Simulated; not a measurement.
# N4Si4C4, r2SCAN: a self-consistent calculation at fixed positions

Program: an electronic-structure code (development build), plane waves with its own PAW datasets. The cell is a known structure type with other elements put in, at an estimated volume, with no exact symmetry. It was generated, and needn't be a real material.

## Input

Lengths are in Å, energies in eV and positions fractional. Keys for the starting density, mixing and convergence are left out.

```yaml
crystal:
  lattice:
    - [-2.23580909, 2.15261378, 4.38015181]
    - [2.22618969, -2.1701214, 4.38409592]
    - [2.18344452, 2.11381371, -0.00678126]
  atoms:
    - { symbol: "N", position: [0.131208, 0.155386, 0.469853] }
    - { symbol: "N", position: [0.10171, 0.643629, 0.990682] }
    - { symbol: "N", position: [0.597948, 0.163895, 0.071781] }
    - { symbol: "N", position: [0.59774, 0.581656, 0.565159] }
    - { symbol: Si, position: [0.984704, 0.987153, 0.964579] }
    - { symbol: Si, position: [0.025986, 0.485414, 0.525025] }
    - { symbol: Si, position: [0.482955, 0.967452, 0.494374] }
    - { symbol: Si, position: [0.510533, 0.540282, 0.053831] }
    - { symbol: C, position: [0.379911, 0.376231, 0.514352] }
    - { symbol: C, position: [0.366501, 0.887031, 0.026152] }
    - { symbol: C, position: [0.853358, 0.348846, 0.98093] }
    - { symbol: C, position: [0.847835, 0.907413, 0.497894] }
kpoints:
  mp_grid: { grid: [4, 4, 6], shift: [0.5, 0.5, 0.5] }
magnetization:
  spin_polarized: false
scf:
  occupations: { method: fermi_dirac }
  lower_state_search: "off"
hamiltonian:
  pseudopotentials: { kind: paw }
  xc: r2scan
basis:
  ecutwfc: 500
```

## Result

- Free energy: -5076.4611 eV per cell, -423.0384 eV per atom (its zero depends on the PAW datasets)
- Energy extrapolated to zero smearing: -5076.4120 eV per cell
- Valence electrons: 52
- k-points at the start of the run: 48
- Spin: not polarised

Electrons near each atom are the smooth valence density's integral over a sphere (radii in Å: N 1.02, Si 1.40, C 1.06). The spheres may overlap, only waves up to 11 Å⁻¹ are summed, and the values aren't ionic charges.

| Atom | Electrons |
|---|---|
| N 1 | 5.24 |
| N 2 | 5.27 |
| N 3 | 5.00 |
| N 4 | 5.51 |
| Si 5 | 6.18 |
| Si 6 | 5.96 |
| Si 7 | 6.14 |
| Si 8 | 7.26 |
| C 9 | 4.11 |
| C 10 | 4.61 |
| C 11 | 4.21 |
| C 12 | 4.32 |

Long-wave Fourier components of the smooth valence density, as its integral over the cell times exp(-iG·r), in electrons:

| h k l | d, Å | Re | Im |
|---|---|---|---|
| 0 1 0 | 5.070 | -0.64 | -1.53 |
| 1 0 0 | 5.063 | -1.36 | -0.46 |
| 1 1 0 | 4.382 | 2.06 | -0.31 |
| 1 -1 0 | 3.105 | 0.24 | -0.68 |
| 0 0 1 | 3.037 | 0.01 | -0.42 |
| 1 2 0 | 2.645 | -2.48 | 0.89 |
| 2 1 0 | 2.642 | -2.17 | 3.42 |
| 1 0 -1 | 2.638 | 1.17 | -0.31 |
| 0 1 1 | 2.633 | -1.25 | -1.02 |
| 0 1 -1 | 2.579 | 1.92 | 3.66 |
| 1 0 1 | 2.572 | 0.03 | 0.91 |
| 0 2 0 | 2.535 | 1.33 | -2.66 |
| 2 0 0 | 2.532 | 3.60 | -3.41 |
| 1 1 -1 | 2.502 | 1.03 | 2.46 |

This state isn't known to be the ground state.
